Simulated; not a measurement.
# Sr2Zn4, a composed functional: a self-consistent calculation at fixed positions

Program: an electronic-structure code (development build), plane waves with its own PAW datasets. The cell is strained, with displaced atoms. It was generated, and needn't be a real material.

## Input

Lengths are in Å, energies in eV and positions fractional. Keys for the starting density, mixing and convergence are left out.

```yaml
crystal:
  lattice:
    - [-2.396782, 3.970891, 3.969161]
    - [4.851364, 0.00764, 0.027708]
    - [2.409244, 3.875535, -3.866495]
  atoms:
    - { symbol: Sr, position: [0.295921, 0.03427, 0.209879] }
    - { symbol: Sr, position: [0.696736, 0.954111, 0.805475] }
    - { symbol: Zn, position: [0.291116, 0.332634, 0.61171] }
    - { symbol: Zn, position: [0.899855, 0.318871, 0.232805] }
    - { symbol: Zn, position: [0.729093, 0.663514, 0.407712] }
    - { symbol: Zn, position: [0.098037, 0.660398, 0.774805] }
kpoints:
  mp_grid: { grid: [2, 3, 2], shift: [0, 0, 0] }
magnetization:
  spin_polarized: false
scf:
  occupations: { method: fermi_dirac, width: 0.0222 }
hamiltonian:
  pseudopotentials: { kind: paw }
  xc: { preset: r2scan0, exx: 0.355 }
basis:
  ecutwfc: 500
```

## Result

The hybrid ran on the mesh above. Its free energy and density were then corrected to a 3×4×4 mesh, by adding the change that an r2SCAN run showed between the two meshes.

- Free energy: -20405.0961 eV per cell, -3400.8493 eV per atom (its zero depends on the PAW datasets)
- Valence electrons: 68
- k-points at the start of the run: 8
- Spin: not polarised

Electrons near each atom are the smooth valence density's integral over a sphere (radii in Å: Sr 1.40, Zn 1.40). The spheres may overlap, only waves up to 11 Å⁻¹ are summed, and the values aren't ionic charges.

| Atom | Electrons |
|---|---|
| Sr 1 | 7.99 |
| Sr 2 | 7.98 |
| Zn 3 | 11.11 |
| Zn 4 | 11.09 |
| Zn 5 | 11.14 |
| Zn 6 | 11.09 |

Long-wave Fourier components of the smooth valence density, as its integral over the cell times exp(-iG·r), in electrons:

| h k l | d, Å | Re | Im |
|---|---|---|---|
| 1 0 0 | 5.627 | 8.67 | 0.27 |
| 0 0 1 | 5.481 | -9.87 | 0.77 |
| 0 1 0 | 4.149 | -7.27 | -0.28 |
| 0 1 1 | 4.131 | 0.38 | -1.65 |
| 1 -1 0 | 4.120 | 0.08 | -0.36 |
| 1 -1 -1 | 4.107 | -10.1 | 0.95 |
| 1 0 -1 | 3.930 | -7.59 | 0.44 |
| 1 0 1 | 3.922 | 15.4 | -1.71 |
| 1 1 0 | 2.882 | -14.9 | 0.50 |
| 1 1 1 | 2.874 | -21.0 | -1.24 |
| 2 -1 0 | 2.853 | -22.0 | 0.46 |
| 2 -1 -1 | 2.850 | -16.2 | 0.57 |
| 0 1 -1 | 2.838 | 15.8 | 1.43 |
| 1 -1 1 | 2.827 | -18.6 | 2.22 |

This state isn't known to be the ground state.
